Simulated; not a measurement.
# Cl2F6YRb, r2SCAN: a self-consistent calculation at fixed positions

Program: an electronic-structure code (development build), plane waves with its own PAW datasets. The cell is a known structure type with other elements put in, then strained and with its atoms displaced. It was generated, and needn't be a real material.

## Input

Lengths are in Å, energies in eV and positions fractional. Keys for the starting density, mixing and convergence are left out.

```yaml
crystal:
  lattice:
    - [0.066125, 4.418077, 4.360121]
    - [4.578805, -0.078825, 4.505071]
    - [4.609982, 4.594204, -0.110002]
  atoms:
    - { symbol: Cl, position: [0.240857, 0.205945, 0.259627] }
    - { symbol: Cl, position: [0.738729, 0.700252, 0.811041] }
    - { symbol: F, position: [0.762088, 0.21051, 0.223132] }
    - { symbol: F, position: [0.243903, 0.723512, 0.220527] }
    - { symbol: F, position: [0.241282, 0.755594, 0.813092] }
    - { symbol: F, position: [0.781382, 0.194429, 0.795681] }
    - { symbol: F, position: [0.18072, 0.277093, 0.731343] }
    - { symbol: F, position: [0.758931, 0.787523, 0.226054] }
    - { symbol: "Y", position: [0.015979, 0.014373, 0.991504] }
    - { symbol: Rb, position: [0.508686, 0.466336, 0.539872] }
kpoints:
  mp_grid: { grid: [4, 4, 4], shift: [0.5, 0.5, 0.0] }
magnetization:
  spin_polarized: false
scf:
  occupations: { method: fermi_dirac }
  lower_state_search: "off"
hamiltonian:
  pseudopotentials: { kind: paw }
  xc: r2scan
basis:
  ecutwfc: 500
```

## Result

- Free energy: -14163.4133 eV per cell, -1416.3413 eV per atom (its zero depends on the PAW datasets)
- Energy extrapolated to zero smearing: -14163.0780 eV per cell
- Valence electrons: 76
- k-points at the start of the run: 32
- Spin: not polarised

Electrons near each atom are the smooth valence density's integral over a sphere (radii in Å: Cl 1.28, F 0.96, Y 1.40, Rb 1.40). The spheres may overlap, only waves up to 11 Å⁻¹ are summed, and the values aren't ionic charges.

| Atom | Electrons |
|---|---|
| Cl 1 | 5.75 |
| Cl 2 | 5.72 |
| F 3 | 6.70 |
| F 4 | 6.61 |
| F 5 | 6.68 |
| F 6 | 6.73 |
| F 7 | 6.72 |
| F 8 | 6.60 |
| Y 9 | 9.73 |
| Rb 10 | 7.57 |

Long-wave Fourier components of the smooth valence density, as its integral over the cell times exp(-iG·r), in electrons:

| h k l | d, Å | Re | Im |
|---|---|---|---|
| 0 0 1 | 5.353 | 10.2 | 1.19 |
| 0 1 0 | 5.306 | 4.69 | -1.84 |
| 1 1 1 | 5.181 | 11.2 | 0.14 |
| 1 0 0 | 5.082 | 6.72 | 0.04 |
| 0 1 1 | 4.560 | 17.2 | 0.56 |
| 1 0 1 | 4.539 | 15.9 | 3.34 |
| 1 1 0 | 4.482 | 17.0 | -0.27 |
| 0 1 -1 | 3.284 | 6.23 | 7.82 |
| 1 1 2 | 3.253 | 8.76 | 0.62 |
| 1 2 1 | 3.211 | 6.26 | 6.49 |
| 1 0 -1 | 3.183 | 6.63 | -0.01 |
| 1 -1 0 | 3.183 | 5.85 | 6.33 |
| 2 1 1 | 3.103 | 7.60 | -4.36 |
| 1 0 2 | 2.794 | -2.91 | 1.62 |

This state isn't known to be the ground state.
